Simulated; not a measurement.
# CaAu2In2, PBE: a self-consistent calculation at fixed positions

Program: an electronic-structure code (development build), plane waves with its own PAW datasets. The cell is a known structure type with other elements put in, then strained and with its atoms displaced. It was generated, and needn't be a real material.

## Input

Lengths are in Å, energies in eV and positions fractional. Keys for the starting density, mixing and convergence are left out.

```yaml
crystal:
  lattice:
    - [-0.032665, 4.572258, 0.076485]
    - [4.642804, -0.032665, 0.073007]
    - [2.220774, 2.181485, -5.355094]
  atoms:
    - { symbol: Ca, position: [0.000424, 0.003917, 0.003409] }
    - { symbol: Au, position: [0.75154, 0.245569, 0.497526] }
    - { symbol: Au, position: [0.256973, 0.745325, 0.496139] }
    - { symbol: In, position: [0.386399, 0.382996, 0.235377] }
    - { symbol: In, position: [0.624487, 0.617808, 0.753828] }
kpoints:
  mp_grid: { grid: [4, 4, 4], shift: [0.5, 0.5, 0.5] }
magnetization:
  spin_polarized: false
scf:
  occupations: { method: fermi_dirac, width: 0.0688 }
  lower_state_search: "off"
hamiltonian:
  pseudopotentials: { kind: paw }
  xc: pbe
basis:
  ecutwfc: 420
```

## Result

- Free energy: -39312.8668 eV per cell, -7862.5734 eV per atom (its zero depends on the PAW datasets)
- Energy extrapolated to zero smearing: -39312.8445 eV per cell
- Valence electrons: 74
- k-points at the start of the run: 32
- Spin: not polarised

Electrons near each atom are the smooth valence density's integral over a sphere (radii in Å: Ca 1.40, Au 1.40, In 1.40). The spheres may overlap, only waves up to 11 Å⁻¹ are summed, and the values aren't ionic charges.

| Atom | Electrons |
|---|---|
| Ca 1 | 8.33 |
| Au 2 | 17.92 |
| Au 3 | 17.92 |
| In 4 | 11.71 |
| In 5 | 11.72 |

Long-wave Fourier components of the smooth valence density, as its integral over the cell times exp(-iG·r), in electrons:

| h k l | d, Å | Re | Im |
|---|---|---|---|
| 0 0 1 | 5.426 | -23.3 | -0.78 |
| 0 1 0 | 4.316 | -7.30 | -0.15 |
| 1 0 0 | 4.263 | -7.60 | 0.48 |
| 0 1 1 | 4.219 | -6.55 | -0.75 |
| 1 0 1 | 4.162 | -6.42 | -0.17 |
| 1 -1 0 | 3.281 | -2.98 | 1.02 |
| 1 1 1 | 3.232 | -2.99 | -0.88 |
| 0 1 -1 | 2.898 | 14.4 | -0.35 |
| 1 0 -1 | 2.883 | 15.0 | -0.54 |
| 1 1 0 | 2.834 | 28.7 | -0.15 |
| 0 1 2 | 2.810 | 14.3 | 0.23 |
| 1 -1 -1 | 2.809 | 27.9 | -1.47 |
| 1 -1 1 | 2.805 | 28.2 | -0.78 |
| 1 0 2 | 2.791 | 14.1 | 0.06 |

This state isn't known to be the ground state.
